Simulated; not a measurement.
# Lu2Tl4, r2SCAN: a self-consistent calculation at fixed positions

Program: an electronic-structure code (development build), plane waves with its own PAW datasets. The cell is a known structure type with other elements put in, then strained and with its atoms displaced. It was generated, and needn't be a real material.

## Input

Lengths are in Å, energies in eV and positions fractional. Keys for the starting density, mixing and convergence are left out.

```yaml
crystal:
  lattice:
    - [0.061502, 4.436878, 4.29363]
    - [4.363465, 0.037664, 4.317467]
    - [4.391636, 4.488887, 0.009492]
  atoms:
    - { symbol: Lu, position: [0.971673, 0.04359, 0.009423] }
    - { symbol: Lu, position: [0.275728, 0.214876, 0.293204] }
    - { symbol: Tl, position: [0.60344, 0.619193, 0.615701] }
    - { symbol: Tl, position: [0.122686, 0.625315, 0.63215] }
    - { symbol: Tl, position: [0.636552, 0.631406, 0.141199] }
    - { symbol: Tl, position: [0.626226, 0.155966, 0.61409] }
kpoints:
  mp_grid: { grid: [4, 4, 4], shift: [0.0, 0.5, 0.0] }
magnetization:
  spin_polarized: false
scf:
  occupations: { method: fermi_dirac }
  lower_state_search: "off"
hamiltonian:
  pseudopotentials: { kind: paw }
  xc: r2scan
basis:
  ecutwfc: 500
```

## Result

- Free energy: -75320.8418 eV per cell, -12553.4736 eV per atom (its zero depends on the PAW datasets)
- Energy extrapolated to zero smearing: -75320.7747 eV per cell
- Valence electrons: 102
- k-points at the start of the run: 32
- Spin: not polarised

Electrons near each atom are the smooth valence density's integral over a sphere (radii in Å: Lu 1.40, Tl 1.40). The spheres may overlap, only waves up to 11 Å⁻¹ are summed, and the values aren't ionic charges.

| Atom | Electrons |
|---|---|
| Lu 1 | 22.64 |
| Lu 2 | 22.66 |
| Tl 3 | 11.43 |
| Tl 4 | 11.40 |
| Tl 5 | 11.41 |
| Tl 6 | 11.40 |

Long-wave Fourier components of the smooth valence density, as its integral over the cell times exp(-iG·r), in electrons:

| h k l | d, Å | Re | Im |
|---|---|---|---|
| 1 1 1 | 5.079 | 6.79 | 7.50 |
| 0 0 1 | 5.063 | -0.21 | -8.65 |
| 0 1 0 | 5.022 | 9.29 | -13.3 |
| 1 0 0 | 4.985 | 2.89 | -3.18 |
| 1 0 1 | 4.443 | 6.08 | 11.1 |
| 0 1 1 | 4.346 | 1.83 | -5.76 |
| 1 1 0 | 4.301 | 2.22 | -3.14 |
| 1 1 2 | 3.139 | 33.1 | -12.7 |
| 0 1 -1 | 3.095 | 32.4 | 6.12 |
| 2 1 1 | 3.085 | 33.4 | -11.4 |
| 1 -1 0 | 3.076 | 31.6 | 0.14 |
| 1 2 1 | 3.069 | 33.3 | -8.66 |
| 1 0 -1 | 3.045 | 33.6 | 5.32 |
| 1 0 2 | 2.682 | 33.8 | 22.2 |

This state isn't known to be the ground state.
